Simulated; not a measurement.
# Rb9CrF3, PBE: a self-consistent calculation at fixed positions

Program: an electronic-structure code (development build), plane waves with its own PAW datasets. The system is an isolated atom, molecule or cluster in a periodic box.

## Input

Lengths are in Å, energies in eV and positions fractional. Keys for the starting density, mixing and convergence are left out.

```yaml
crystal:
  lattice:
    - [15.168338, 0.0, 0.0]
    - [0.0, 16.689368, 0.0]
    - [0.0, 0.0, 16.837586]
  atoms:
    - { symbol: Rb, position: [0.501543976, 0.453325165, 0.46339916] }
    - { symbol: Rb, position: [0.449099267, 0.344749669, 0.680310121] }
    - { symbol: Rb, position: [0.553922934, 0.555754934, 0.25183201] }
    - { symbol: Rb, position: [0.720454332, 0.551712709, 0.560672838] }
    - { symbol: Rb, position: [0.354552002, 0.650981951, 0.534299965] }
    - { symbol: Rb, position: [0.644982475, 0.254068526, 0.396418677] }
    - { symbol: Rb, position: [0.279545668, 0.350236016, 0.3688593] }
    - { symbol: Rb, position: [0.306796356, 0.537237482, 0.74816799] }
    - { symbol: Rb, position: [0.577920556, 0.745931474, 0.631633526] }
    - { symbol: Cr, position: [0.655621007, 0.348861178, 0.590813129] }
    - { symbol: F, position: [0.599339861, 0.42581632, 0.613273166] }
    - { symbol: F, position: [0.682554197, 0.393369607, 0.500943655] }
    - { symbol: F, position: [0.566403658, 0.306117175, 0.544344292] }
kpoints:
  mp_grid: { grid: [1, 1, 1], shift: [0.0, 0.0, 0.0] }
magnetization:
  spin_polarized: false
scf:
  occupations: { method: gaussian, width: 0.146 }
  lower_state_search: "off"
hamiltonian:
  pseudopotentials: { kind: paw }
  xc: pbe
basis:
  ecutwfc: 420
```

## Result

- Free energy: -35203.6940 eV per cell, -2707.9765 eV per atom (its zero depends on the PAW datasets)
- Energy extrapolated to zero smearing: -35203.5452 eV per cell
- Valence electrons: 116
- k-points at the start of the run: 1
- Spin: not polarised

Electrons near each atom are the smooth valence density's integral over a sphere (radii in Å: Rb 1.40, Cr 1.40, F 0.96). The spheres may overlap, only waves up to 11 Å⁻¹ are summed, and the values aren't ionic charges.

| Atom | Electrons |
|---|---|
| Rb 1 | 7.45 |
| Rb 2 | 7.44 |
| Rb 3 | 7.42 |
| Rb 4 | 7.44 |
| Rb 5 | 7.43 |
| Rb 6 | 7.43 |
| Rb 7 | 7.42 |
| Rb 8 | 7.43 |
| Rb 9 | 7.43 |
| Cr 10 | 15.70 |
| F 11 | 6.88 |
| F 12 | 6.77 |
| F 13 | 6.78 |

Long-wave Fourier components of the smooth valence density, as its integral over the cell times exp(-iG·r), in electrons:

| h k l | d, Å | Re | Im |
|---|---|---|---|
| 0 0 1 | 16.838 | -78.2 | 19.8 |
| 0 1 0 | 16.689 | -70.8 | -27.2 |
| 1 0 0 | 15.168 | -71.8 | 20.9 |
| 0 1 1 | 11.853 | 43.1 | 11.7 |
| 0 1 -1 | 11.853 | 47.0 | 35.9 |
| 1 0 1 | 11.270 | 44.5 | -36.4 |
| 1 0 -1 | 11.270 | 50.9 | -11.3 |
| 1 1 0 | 11.225 | 57.3 | 7.24 |
| 1 -1 0 | 11.225 | 27.2 | -25.3 |
| 1 1 1 | 9.340 | -44.6 | 9.26 |
| 1 1 -1 | 9.340 | -38.4 | -11.5 |
| 1 -1 1 | 9.340 | -7.24 | 27.0 |
| 1 -1 -1 | 9.340 | -14.7 | 29.8 |
| 0 0 2 | 8.419 | 19.1 | -26.1 |

This state isn't known to be the ground state.
